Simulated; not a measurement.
# Li, r2SCAN: a self-consistent calculation at fixed positions

Program: an electronic-structure code (development build), plane waves with its own PAW datasets. The system is an isolated atom, molecule or cluster in a periodic box.

## Input

Lengths are in Å, energies in eV and positions fractional. Keys for the starting density, mixing and convergence are left out.

```yaml
crystal:
  lattice:
    - [8.532072, 0.0, 0.0]
    - [0.0, 10.34062, 0.0]
    - [0.0, 0.0, 10.256591]
  atoms:
    - { symbol: Li, position: [0.495396, 0.875556, 0.966081] }
kpoints:
  mp_grid: { grid: [1, 1, 1], shift: [0.0, 0.0, 0.0] }
magnetization:
  spin_polarized: false
scf:
  occupations: { method: fermi_dirac }
  lower_state_search: "off"
hamiltonian:
  pseudopotentials: { kind: paw }
  xc: r2scan
basis:
  ecutwfc: 500
```

## Result

- Free energy: -203.3625 eV per cell, -203.3625 eV per atom (its zero depends on the PAW datasets)
- Energy extrapolated to zero smearing: -203.2932 eV per cell
- Valence electrons: 3
- k-points at the start of the run: 1
- Spin: not polarised

Electrons near each atom are the smooth valence density's integral over a sphere (radii in Å: Li 1.40). The spheres may overlap, only waves up to 11 Å⁻¹ are summed, and the values aren't ionic charges.

| Atom | Electrons |
|---|---|
| Li 1 | 2.17 |

Long-wave Fourier components of the smooth valence density, as its integral over the cell times exp(-iG·r), in electrons:

| h k l | d, Å | Re | Im |
|---|---|---|---|
| 0 1 0 | 10.341 | 1.91 | 1.89 |
| 0 0 1 | 10.257 | 2.62 | 0.57 |
| 1 0 0 | 8.532 | -2.55 | -0.07 |
| 0 1 1 | 7.282 | 1.34 | 2.07 |
| 0 1 -1 | 7.282 | 2.08 | 1.33 |
| 1 1 0 | 6.581 | -1.63 | -1.72 |
| 1 -1 0 | 6.581 | -1.73 | 1.62 |
| 1 0 1 | 6.559 | -2.30 | -0.57 |
| 1 0 -1 | 6.559 | -2.32 | 0.43 |
| 1 1 1 | 5.539 | -1.16 | -1.91 |
| 1 1 -1 | 5.539 | -1.84 | -1.26 |
| 1 -1 1 | 5.539 | -1.91 | 1.15 |
| 1 -1 -1 | 5.539 | -1.27 | 1.83 |
| 0 2 0 | 5.170 | 0.02 | 2.19 |

This state isn't known to be the ground state.
